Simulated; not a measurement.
# Rh3BTm, HSE06: a self-consistent calculation at fixed positions

Program: an electronic-structure code (development build), plane waves with its own PAW datasets. The cell matches entry 1511316 of the Crystallography Open Database, at 1.021 times its volume per atom.

## Input

Lengths are in Å, energies in eV and positions fractional. Keys for the starting density, mixing and convergence are left out.

```yaml
crystal:
  lattice:
    - [4.157117, 0.0, 0.0]
    - [0.0, 4.157117, 0.0]
    - [0.0, 0.0, 4.157117]
  atoms:
    - { symbol: Rh, position: [0.0, 0.5, 0.5], spin: 1.0 }
    - { symbol: Rh, position: [0.5, 0.0, 0.5], spin: 1.0 }
    - { symbol: Rh, position: [0.5, 0.5, 0.0], spin: 1.0 }
    - { symbol: B, position: [0.5, 0.5, 0.5] }
    - { symbol: Tm, position: [0.0, 0.0, 0.0], spin: 2.0 }
kpoints:
  mp_grid: { grid: [4, 4, 4], shift: [0, 0, 0] }
magnetization:
  spin_polarized: true
scf:
  occupations: { method: gaussian, width: 0.0895 }
hamiltonian:
  pseudopotentials: { kind: paw }
  xc: hse06
basis:
  ecutwfc: 420
```

## Result

- Free energy: -32285.6548 eV per cell, -6457.1310 eV per atom (its zero depends on the PAW datasets)
- Energy extrapolated to zero smearing: -32285.6519 eV per cell
- Valence electrons: 77
- k-points at the start of the run: 10
- Spin: collinear
- Total spin moment of the cell: about 2.8 μB

Electrons near each atom are the smooth valence density's integral over a sphere (radii in Å: Rh 1.40, B 1.15, Tm 1.40). The spheres may overlap, only waves up to 11 Å⁻¹ are summed, and the values aren't ionic charges. The spin moments are the program's own, from other spheres that don't overlap.

| Atom | Electrons | Spin moment, μB |
|---|---|---|
| Rh 1 | 16.58 | 0.33 |
| Rh 2 | 16.58 | 0.33 |
| Rh 3 | 16.57 | 0.33 |
| B 4 | 3.46 | -0.06 |
| Tm 5 | 20.72 | 1.95 |

Long-wave Fourier components of the smooth valence density, as its integral over the cell times exp(-iG·r), in electrons:

| h k l | d, Å | Re | Im |
|---|---|---|---|
| 0 0 1 | 4.157 | 3.04 | 0.00 |
| 0 1 0 | 4.157 | 3.04 | 0.00 |
| 1 0 0 | 4.157 | 3.04 | 0.00 |
| 0 1 1 | 2.939 | 6.08 | 0.00 |
| 0 1 -1 | 2.939 | 6.06 | 0.00 |
| 1 0 1 | 2.939 | 6.07 | 0.00 |
| 1 0 -1 | 2.939 | 6.07 | 0.00 |
| 1 1 0 | 2.939 | 6.07 | 0.00 |
| 1 -1 0 | 2.939 | 6.07 | 0.00 |
| 1 1 1 | 2.400 | 38.1 | 0.00 |
| 1 1 -1 | 2.400 | 38.1 | 0.00 |
| 1 -1 1 | 2.400 | 38.1 | 0.00 |
| 1 -1 -1 | 2.400 | 38.1 | 0.00 |
| 0 0 2 | 2.079 | 33.5 | 0.00 |

A later search on this cell and these settings reached a state 1.0 meV per atom lower, so the state above isn't the ground state. A hybrid can settle in a wrong state on a partly filled d or f shell, so these values are doubtful.
